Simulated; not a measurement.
# MnSr2O2H4, PBE +U: a self-consistent calculation at fixed positions

Program: an electronic-structure code (development build), plane waves with its own PAW datasets. The cell is a known structure type with other elements put in, then strained and with its atoms displaced. It was generated, and needn't be a real material.

## Input

Lengths are in Å, energies in eV and positions fractional. Keys for the starting density, mixing and convergence are left out.

```yaml
crystal:
  lattice:
    - [3.707198, 4.312289, -0.235103]
    - [4.240939, -4.761663, 0.064127]
    - [0.68108, 0.090326, -3.896712]
  atoms:
    - { symbol: Mn, position: [0.990887, 0.994952, 0.007658] }
    - { symbol: Sr, position: [0.233777, 0.228699, 0.446334] }
    - { symbol: Sr, position: [0.755561, 0.767464, 0.53701] }
    - { symbol: O, position: [0.262846, 0.757674, 0.001787] }
    - { symbol: O, position: [0.766021, 0.241396, 0.987603] }
    - { symbol: H, position: [0.399254, 0.781985, 0.897939] }
    - { symbol: H, position: [0.218634, 0.581206, 0.131403] }
    - { symbol: H, position: [0.597371, 0.214325, 0.111748] }
    - { symbol: H, position: [0.788461, 0.406354, 0.899629] }
kpoints:
  mp_grid: { grid: [3, 3, 5], shift: [0.5, 0.0, 0.5] }
magnetization:
  spin_polarized: true
scf:
  occupations: { method: fermi_dirac }
hamiltonian:
  pseudopotentials: { kind: paw }
  xc: pbe
  hubbard:
    projectors: all-electron-ortho-atomic
    sites:
      - { species: Mn, l: d, u_eff: 1.57 }
      - { species: O, l: p, u_eff: 0.0 }
    v: [{ species: [Mn, O], l: [d, p], v: 0.64, r_cut: 2.591 }]
basis:
  ecutwfc: 420
```

## Result

- Free energy: -12177.9100 eV per cell, -1353.1011 eV per atom (its zero depends on the PAW datasets)
- Energy extrapolated to zero smearing: -12177.8604 eV per cell
- Valence electrons: 51
- k-points at the start of the run: 23
- Spin: collinear
- Total spin moment of the cell: about 2.5 μB

Electrons near each atom are the smooth valence density's integral over a sphere (radii in Å: Mn 1.40, Sr 1.40, O 0.95, H 0.66). The spheres may overlap, only waves up to 11 Å⁻¹ are summed, and the values aren't ionic charges. The spin moments are the program's own, from other spheres that don't overlap.

| Atom | Electrons | Spin moment, μB |
|---|---|---|
| Mn 1 | 14.51 | 2.42 |
| Sr 2 | 8.19 | -0.01 |
| Sr 3 | 8.22 | -0.02 |
| O 4 | 5.99 | 0.00 |
| O 5 | 5.88 | 0.00 |
| H 6 | 1.62 | 0.00 |
| H 7 | 0.70 | 0.00 |
| H 8 | 1.03 | 0.00 |
| H 9 | 0.85 | 0.00 |

Long-wave Fourier components of the smooth valence density, as its integral over the cell times exp(-iG·r), in electrons:

| h k l | d, Å | Re | Im |
|---|---|---|---|
| 0 1 0 | 6.280 | 15.1 | 0.43 |
| 1 0 0 | 5.545 | 13.6 | 0.72 |
| 1 -1 0 | 4.507 | 13.6 | 1.66 |
| 1 1 0 | 3.877 | 11.2 | -0.28 |
| 0 0 1 | 3.874 | 12.8 | -1.01 |
| 1 0 1 | 3.492 | 6.29 | -0.17 |
| 0 1 1 | 3.477 | 7.06 | -0.32 |
| 0 1 -1 | 3.143 | 11.9 | 0.70 |
| 0 2 0 | 3.140 | -8.26 | 0.42 |
| 1 1 1 | 3.061 | 29.6 | 0.70 |
| 1 -1 1 | 3.043 | -8.52 | -0.34 |
| 1 0 -1 | 2.933 | 12.3 | 0.97 |
| 1 -2 0 | 2.928 | 12.7 | -0.05 |
| 1 -1 -1 | 2.843 | -7.82 | 2.04 |

This state isn't known to be the ground state.
